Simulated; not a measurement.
# Ni2Sb2, r2SCAN: a self-consistent calculation at fixed positions

Program: an electronic-structure code (development build), plane waves with its own PAW datasets. The cell is a known structure type with other elements put in, at an estimated volume. It was generated, and needn't be a real material.

## Input

Lengths are in Å, energies in eV and positions fractional. Keys for the starting density, mixing and convergence are left out.

```yaml
crystal:
  lattice:
    - [2.76118795, 2.76118795, 0.0]
    - [-2.76118795, 2.76118795, 0.0]
    - [0.0, 0.0, 5.5223759]
  atoms:
    - { symbol: Ni, position: [0.0, 0.0, 0.0], spin: 0.85 }
    - { symbol: Ni, position: [0.5, 0.5, 0.5], spin: 0.85 }
    - { symbol: Sb, position: [0.0, 0.0, 0.5], spin: 0.85 }
    - { symbol: Sb, position: [0.5, 0.5, 0.0], spin: 0.85 }
kpoints:
  mp_grid: { grid: [5, 5, 3], shift: [0.5, 0.5, 0.5] }
magnetization:
  spin_polarized: true
scf:
  occupations: { method: gaussian, width: 0.0108 }
  lower_state_search: "off"
hamiltonian:
  pseudopotentials: { kind: paw }
  xc: r2scan
basis:
  ecutwfc: 500
```

## Result

- Free energy: -24687.9627 eV per cell, -6171.9907 eV per atom (its zero depends on the PAW datasets)
- Valence electrons: 66
- Spin: collinear
- Total spin moment of the cell: about 1.1 μB

Electrons near each atom are the smooth valence density's integral over a sphere (radii in Å: Ni 1.38, Sb 1.40). The spheres may overlap, only waves up to 11 Å⁻¹ are summed, and the values aren't ionic charges. The spin moments are the program's own, from other spheres that don't overlap.

| Atom | Electrons | Spin moment, μB |
|---|---|---|
| Ni 1 | 17.38 | 0.53 |
| Ni 2 | 17.38 | 0.53 |
| Sb 3 | 13.01 | -0.01 |
| Sb 4 | 13.01 | -0.01 |

Long-wave Fourier components of the smooth valence density, as its integral over the cell times exp(-iG·r), in electrons:

| h k l | d, Å | Re | Im |
|---|---|---|---|
| 0 1 1 | 3.188 | 9.43 | 0.00 |
| 0 1 -1 | 3.188 | 9.43 | 0.00 |
| 1 0 1 | 3.188 | 9.43 | 0.00 |
| 1 0 -1 | 3.188 | 9.43 | 0.00 |
| 0 0 2 | 2.761 | 42.5 | 0.00 |
| 1 1 0 | 2.761 | 42.4 | 0.00 |
| 1 -1 0 | 2.761 | 42.4 | 0.00 |
| 0 2 0 | 1.952 | 31.9 | 0.00 |
| 1 1 2 | 1.952 | 32.0 | 0.00 |
| 1 1 -2 | 1.952 | 32.0 | 0.00 |
| 1 -1 2 | 1.952 | 32.0 | 0.00 |
| 1 -1 -2 | 1.952 | 32.0 | 0.00 |
| 2 0 0 | 1.952 | 31.9 | 0.00 |
| 0 1 3 | 1.665 | 8.57 | 0.00 |

This state isn't known to be the ground state.
